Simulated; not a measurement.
# Os4Tm4, r2SCAN: a self-consistent calculation at fixed positions

Program: an electronic-structure code (development build), plane waves with its own PAW datasets. The cell is a known structure type with other elements put in, at an estimated volume. It was generated, and needn't be a real material.

## Input

Lengths are in Å, energies in eV and positions fractional. Keys for the starting density, mixing and convergence are left out.

```yaml
crystal:
  lattice:
    - [7.21541825, 0.0, 0.0]
    - [0.0, 4.26082862, 0.0]
    - [0.0, 0.0, 5.59816987]
  atoms:
    - { symbol: Os, position: [0.04, 0.25, 0.63] }
    - { symbol: Os, position: [0.46, 0.75, 0.13] }
    - { symbol: Os, position: [0.54, 0.25, 0.87] }
    - { symbol: Os, position: [0.96, 0.75, 0.37] }
    - { symbol: Tm, position: [0.177, 0.25, 0.134] }
    - { symbol: Tm, position: [0.323, 0.75, 0.634] }
    - { symbol: Tm, position: [0.677, 0.25, 0.366] }
    - { symbol: Tm, position: [0.823, 0.75, 0.866] }
kpoints:
  mp_grid: { grid: [3, 4, 3], shift: [0.0, 0.0, 0.0] }
magnetization:
  spin_polarized: false
scf:
  occupations: { method: fermi_dirac }
hamiltonian:
  pseudopotentials: { kind: paw }
  xc: r2scan
basis:
  ecutwfc: 500
```

## Result

- Free energy: -97276.4286 eV per cell, -12159.5536 eV per atom (its zero depends on the PAW datasets)
- Energy extrapolated to zero smearing: -97275.8219 eV per cell
- Valence electrons: 156
- k-points at the start of the run: 12
- Spin: not polarised

Electrons near each atom are the smooth valence density's integral over a sphere (radii in Å: Os 1.40, Tm 1.40). The spheres may overlap, only waves up to 11 Å⁻¹ are summed, and the values aren't ionic charges.

| Atom | Electrons |
|---|---|
| Os 1 | 14.84 |
| Os 2 | 14.84 |
| Os 3 | 14.84 |
| Os 4 | 14.84 |
| Tm 5 | 21.02 |
| Tm 6 | 21.02 |
| Tm 7 | 21.02 |
| Tm 8 | 21.02 |

Long-wave Fourier components of the smooth valence density, as its integral over the cell times exp(-iG·r), in electrons:

| h k l | d, Å | Re | Im |
|---|---|---|---|
| 1 0 1 | 4.423 | -10.2 | 0.00 |
| 1 0 -1 | 4.423 | -10.2 | 0.00 |
| 2 0 0 | 3.608 | -4.60 | 0.00 |
| 0 1 1 | 3.390 | -20.3 | 0.00 |
| 0 1 -1 | 3.390 | 20.3 | 0.00 |
| 1 1 1 | 3.069 | -31.7 | 0.00 |
| 1 1 -1 | 3.069 | -31.7 | 0.00 |
| 1 -1 1 | 3.069 | 31.7 | 0.00 |
| 1 -1 -1 | 3.069 | 31.7 | 0.00 |
| 2 0 1 | 3.033 | -24.8 | 0.00 |
| 2 0 -1 | 3.033 | 24.8 | 0.00 |
| 0 0 2 | 2.799 | -8.81 | 0.00 |
| 2 1 0 | 2.753 | -63.4 | 0.00 |
| 2 -1 0 | 2.753 | 63.4 | 0.00 |

This state isn't known to be the ground state.
